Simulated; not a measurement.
# Nb2O6Ag2, a composed functional: a self-consistent calculation at fixed positions

Program: an electronic-structure code (development build), plane waves with its own PAW datasets. The cell is a known structure type with other elements put in, at an estimated volume. It was generated, and needn't be a real material.

## Input

Lengths are in Å, energies in eV and positions fractional. Keys for the starting density, mixing and convergence are left out.

```yaml
crystal:
  lattice:
    - [5.592776, 0.0, 0.0]
    - [-2.796388, 4.843491, 0.0]
    - [0.0, -3.228991, 4.62546]
  atoms:
    - { symbol: Nb, position: [0.0, 0.0, 0.0] }
    - { symbol: Nb, position: [0.5, 0.0, 0.5] }
    - { symbol: O, position: [0.8108, 0.5117, 0.753] }
    - { symbol: O, position: [0.2413, 0.0521, 0.753] }
    - { symbol: O, position: [0.7009, 0.9422, 0.753] }
    - { symbol: O, position: [0.7413, 0.9422, 0.253] }
    - { symbol: O, position: [0.2009, 0.5117, 0.253] }
    - { symbol: O, position: [0.3108, 0.0521, 0.253] }
    - { symbol: Ag, position: [0.2492, 0.4984, 0.7476] }
    - { symbol: Ag, position: [0.7492, 0.4984, 0.2476] }
kpoints:
  mp_grid: { grid: [4, 5, 4], shift: [0.0, 0.0, 0.5] }
magnetization:
  spin_polarized: false
scf:
  occupations: { method: fermi_dirac }
  lower_state_search: "off"
hamiltonian:
  pseudopotentials: { kind: paw }
  xc: { exchange: { b88: 0.75, slater: 0.25 }, correlation: lyp }
basis:
  ecutwfc: 420
```

## Result

- Free energy: -27543.3388 eV per cell, -2754.3339 eV per atom (its zero depends on the PAW datasets)
- Energy extrapolated to zero smearing: -27543.3386 eV per cell
- Valence electrons: 100
- k-points at the start of the run: 40
- Spin: not polarised

Electrons near each atom are the smooth valence density's integral over a sphere (radii in Å: Nb 1.40, O 0.95, Ag 1.40). The spheres may overlap, only waves up to 11 Å⁻¹ are summed, and the values aren't ionic charges.

| Atom | Electrons |
|---|---|
| Nb 1 | 11.84 |
| Nb 2 | 11.84 |
| O 3 | 5.72 |
| O 4 | 5.72 |
| O 5 | 5.72 |
| O 6 | 5.72 |
| O 7 | 5.72 |
| O 8 | 5.72 |
| Ag 9 | 17.83 |
| Ag 10 | 17.83 |

Long-wave Fourier components of the smooth valence density, as the integral over the cell of the density times exp(-iG·r), in electrons:

| h k l | d, Å | Re | Im |
|---|---|---|---|
| 0 1 0 | 3.971 | -3.78 | 0.83 |
| 1 0 -1 | 3.971 | -3.78 | -0.83 |
| 1 -1 1 | 3.971 | -3.78 | 0.83 |
| 1 0 1 | 2.820 | 28.9 | 1.75 |
| 1 -1 -1 | 2.820 | 28.9 | -1.75 |
| 0 1 -2 | 2.820 | 28.9 | -1.75 |
| 1 1 -1 | 2.796 | 26.8 | 0.00 |
| 1 -2 1 | 2.796 | 26.8 | 0.00 |
| 2 -1 0 | 2.796 | 26.8 | 0.00 |
| 1 1 0 | 2.393 | -9.79 | 0.20 |
| 1 -2 0 | 2.393 | 9.79 | 0.20 |
| 2 -1 1 | 2.393 | 9.79 | -0.20 |
| 2 -1 -1 | 2.393 | -9.79 | -0.20 |
| 1 1 -2 | 2.393 | 9.79 | 0.20 |

This state isn't known to be the ground state.
